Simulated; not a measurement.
# Hf2Mn2F2, a composed functional: a self-consistent calculation at fixed positions

Program: an electronic-structure code (development build), plane waves with its own PAW datasets. The cell is a known structure type with other elements put in, at an estimated volume. It was generated, and needn't be a real material.

## Input

Lengths are in Å, energies in eV and positions fractional. Keys for the starting density, mixing and convergence are left out.

```yaml
crystal:
  lattice:
    - [3.6423692, 0.0, 0.0]
    - [0.0, 3.6423692, 0.0]
    - [0.0, 0.0, 6.23131546]
  atoms:
    - { symbol: Hf, position: [0.25, 0.25, 0.1704] }
    - { symbol: Hf, position: [0.75, 0.75, 0.8296] }
    - { symbol: Mn, position: [0.25, 0.25, 0.6522] }
    - { symbol: Mn, position: [0.75, 0.75, 0.3478] }
    - { symbol: F, position: [0.75, 0.25, 0.0] }
    - { symbol: F, position: [0.25, 0.75, 0.0] }
kpoints:
  mp_grid: { grid: [5, 5, 3], shift: [0.0, 0.0, 0.5] }
magnetization:
  spin_polarized: false
scf:
  occupations: { method: gaussian, width: 0.0343 }
  lower_state_search: "off"
hamiltonian:
  pseudopotentials: { kind: paw }
  xc: { exchange: { rpbe: 0.64, rpw86: 0.36 }, correlation: vwn5 }
basis:
  ecutwfc: 420
```

## Result

- Free energy: -41191.2554 eV per cell, -6865.2092 eV per atom (its zero depends on the PAW datasets)
- Energy extrapolated to zero smearing: -41191.2513 eV per cell
- Valence electrons: 96
- k-points at the start of the run: 12
- Spin: not polarised

Electrons near each atom are the smooth valence density's integral over a sphere (radii in Å: Hf 1.40, Mn 1.40, F 0.96). The spheres may overlap, only waves up to 11 Å⁻¹ are summed, and the values aren't ionic charges.

| Atom | Electrons |
|---|---|
| Hf 1 | 24.35 |
| Hf 2 | 24.35 |
| Mn 3 | 14.41 |
| Mn 4 | 14.41 |
| F 5 | 6.96 |
| F 6 | 6.96 |

Long-wave Fourier components of the smooth valence density, as its integral over the cell times exp(-iG·r), in electrons:

| h k l | d, Å | Re | Im |
|---|---|---|---|
| 0 0 1 | 6.231 | 19.5 | 0.00 |
| 0 1 1 | 3.145 | -13.9 | 0.00 |
| 0 1 -1 | 3.145 | 13.9 | 0.00 |
| 1 0 1 | 3.145 | -13.9 | 0.00 |
| 1 0 -1 | 3.145 | 13.9 | 0.00 |
| 0 0 2 | 3.116 | -15.9 | 0.00 |
| 1 1 0 | 2.575 | -40.0 | 0.00 |
| 1 -1 0 | 2.575 | 40.0 | 0.00 |
| 1 1 1 | 2.380 | 5.49 | 0.00 |
| 1 1 -1 | 2.380 | 5.49 | 0.00 |
| 1 -1 1 | 2.380 | -5.49 | 0.00 |
| 1 -1 -1 | 2.380 | -5.49 | 0.00 |
| 0 1 2 | 2.368 | -41.0 | 0.00 |
| 0 1 -2 | 2.368 | 41.0 | 0.00 |

This state isn't known to be the ground state.
